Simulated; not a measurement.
# Si2Cr6, LDA: a self-consistent calculation at fixed positions

Program: an electronic-structure code (development build), plane waves with its own PAW datasets. The cell matches entry 1010032 of the Crystallography Open Database, at 0.975 times its volume per atom.

## Input

Lengths are in Å, energies in eV and positions fractional. Keys for the starting density, mixing and convergence are left out.

```yaml
crystal:
  lattice:
    - [4.51716892, 0.0, 0.0]
    - [0.0, 4.51716892, 0.0]
    - [0.0, 0.0, 4.51716892]
  atoms:
    - { symbol: Si, position: [0.0, 0.0, 0.0] }
    - { symbol: Si, position: [0.5, 0.5, 0.5] }
    - { symbol: Cr, position: [0.0, 0.5, 0.25], spin: 3, spin_axis: [-0.04864, 0.29158, -0.95531] }
    - { symbol: Cr, position: [0.0, 0.5, 0.75], spin: 3, spin_axis: [0.46682, -0.7013, -0.53876] }
    - { symbol: Cr, position: [0.25, 0.0, 0.5], spin: 3, spin_axis: [0.42293, -0.32196, 0.84704] }
    - { symbol: Cr, position: [0.75, 0.0, 0.5], spin: 3, spin_axis: [-0.81483, -0.43623, -0.38179] }
    - { symbol: Cr, position: [0.5, 0.75, 0.0], spin: 3, spin_axis: [-0.41798, -0.21662, 0.88225] }
    - { symbol: Cr, position: [0.5, 0.25, 0.0], spin: 3, spin_axis: [-0.68061, 0.53459, 0.50098] }
kpoints:
  mp_grid: { grid: [4, 4, 4], shift: [0.0, 0.0, 0.0] }
magnetization:
  noncollinear: true
  spin_orbit: false
scf:
  occupations: { method: fermi_dirac }
hamiltonian:
  pseudopotentials: { kind: paw }
  xc: lda
basis:
  ecutwfc: 420
```

## Result

- Free energy: -21158.7626 eV per cell, -2644.8453 eV per atom (its zero depends on the PAW datasets)
- Energy extrapolated to zero smearing: -21158.6666 eV per cell
- Valence electrons: 92
- k-points at the start of the run: 64
- Spin: spinor wavefunctions, with every site's spin moment under 0.01 μB

Electrons near each atom are the smooth valence density's integral over a sphere (radii in Å: Si 1.40, Cr 1.40). The spheres may overlap, only waves up to 11 Å⁻¹ are summed, and the values aren't ionic charges.

| Atom | Electrons |
|---|---|
| Si 1 | 4.05 |
| Si 2 | 4.05 |
| Cr 3 | 14.08 |
| Cr 4 | 14.08 |
| Cr 5 | 14.08 |
| Cr 6 | 14.08 |
| Cr 7 | 14.08 |
| Cr 8 | 14.08 |

Long-wave Fourier components of the smooth valence density, as its integral over the cell times exp(-iG·r), in electrons:

| h k l | d, Å | Re | Im |
|---|---|---|---|
| 0 1 1 | 3.194 | -17.0 | 0.00 |
| 0 1 -1 | 3.194 | -17.0 | 0.00 |
| 1 0 1 | 3.194 | -17.0 | 0.00 |
| 1 0 -1 | 3.194 | -17.0 | 0.00 |
| 1 1 0 | 3.194 | -17.0 | 0.00 |
| 1 -1 0 | 3.194 | -17.0 | 0.00 |
| 0 0 2 | 2.259 | 15.6 | 0.00 |
| 0 2 0 | 2.259 | 15.6 | 0.00 |
| 2 0 0 | 2.259 | 15.6 | 0.00 |
| 0 1 2 | 2.020 | 26.5 | 0.00 |
| 0 1 -2 | 2.020 | 26.5 | 0.00 |
| 0 2 1 | 2.020 | -26.5 | 0.00 |
| 0 2 -1 | 2.020 | -26.5 | 0.00 |
| 1 0 2 | 2.020 | -26.5 | 0.00 |

This state isn't known to be the ground state.
